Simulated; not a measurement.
# Mn2Li4O6, PBE +U: a self-consistent calculation at fixed positions

Program: an electronic-structure code (development build), plane waves with its own PAW datasets. The cell matches entry 1514066 of the Crystallography Open Database, at 0.964 times its volume per atom.

## Input

Lengths are in Å, energies in eV and positions fractional. Keys for the starting density, mixing and convergence are left out.

```yaml
crystal:
  lattice:
    - [2.42846872, 4.20163715, 0.0]
    - [2.42846872, -4.20163715, 0.0]
    - [1.64253315, 0.0, -4.67047791]
  atoms:
    - { symbol: Mn, position: [0.1661, 0.8339, 0.0] }
    - { symbol: Mn, position: [0.8339, 0.1661, 0.0] }
    - { symbol: Li, position: [0.5, 0.5, 0.0] }
    - { symbol: Li, position: [0.0, 0.0, 0.5] }
    - { symbol: Li, position: [0.6617, 0.3383, 0.5] }
    - { symbol: Li, position: [0.3383, 0.6617, 0.5] }
    - { symbol: O, position: [0.219, 0.219, 0.774] }
    - { symbol: O, position: [0.781, 0.781, 0.226] }
    - { symbol: O, position: [0.5771, 0.9295, 0.7769] }
    - { symbol: O, position: [0.0705, 0.4229, 0.2231] }
    - { symbol: O, position: [0.4229, 0.0705, 0.2231] }
    - { symbol: O, position: [0.9295, 0.5771, 0.7769] }
kpoints:
  mp_grid: { grid: [5, 5, 4], shift: [0.0, 0.0, 0.0] }
magnetization:
  spin_polarized: true
scf:
  occupations: { method: fermi_dirac, width: 0.0451 }
hamiltonian:
  pseudopotentials: { kind: paw }
  xc: pbe
  hubbard:
    projectors: all-electron-ortho-atomic
    sites: [{ species: Mn, l: d, u_eff: 5.48 }]
total_charge: 1
basis:
  ecutwfc: 420
```

## Result

- Free energy: -12030.6230 eV per cell, -1002.5519 eV per atom (its zero depends on the PAW datasets)
- Energy extrapolated to zero smearing: -12030.6028 eV per cell
- Valence electrons: 77
- k-points at the start of the run: 33
- Spin: collinear
- Total spin moment of the cell: about 5.0 μB

Electrons near each atom are the smooth valence density's integral over a sphere (radii in Å: Mn 1.40, Li 1.40, O 0.95). The spheres may overlap, only waves up to 11 Å⁻¹ are summed, and the values aren't ionic charges. The spin moments are the program's own, from other spheres that don't overlap.

| Atom | Electrons | Spin moment, μB |
|---|---|---|
| Mn 1 | 15.98 | 2.75 |
| Mn 2 | 15.98 | 2.75 |
| Li 3 | 3.97 | 0.00 |
| Li 4 | 3.61 | 0.00 |
| Li 5 | 3.52 | 0.00 |
| Li 6 | 3.52 | 0.00 |
| O 7 | 5.72 | -0.19 |
| O 8 | 5.72 | -0.19 |
| O 9 | 5.70 | -0.22 |
| O 10 | 5.70 | -0.22 |
| O 11 | 5.70 | -0.22 |
| O 12 | 5.70 | -0.22 |

Long-wave Fourier components of the smooth valence density, as its integral over the cell times exp(-iG·r), in electrons:

| h k l | d, Å | Re | Im |
|---|---|---|---|
| 0 0 1 | 4.670 | 25.3 | 0.00 |
| 1 -1 0 | 4.202 | -11.3 | 0.00 |
| 0 1 0 | 4.023 | 11.6 | 0.00 |
| 1 0 0 | 4.023 | 11.6 | 0.00 |
| 0 1 1 | 3.612 | 10.4 | 0.00 |
| 1 0 1 | 3.612 | 10.4 | 0.00 |
| 1 -1 1 | 3.124 | -8.96 | 0.00 |
| 1 -1 -1 | 3.124 | -8.96 | 0.00 |
| 0 1 -1 | 2.686 | 7.31 | 0.00 |
| 1 0 -1 | 2.686 | 7.31 | 0.00 |
| 1 1 1 | 2.395 | 12.7 | 0.00 |
| 1 -2 0 | 2.390 | -12.9 | 0.00 |
| 2 -1 0 | 2.390 | -12.9 | 0.00 |
| 0 1 2 | 2.337 | 5.32 | 0.00 |

This state isn't known to be the ground state.
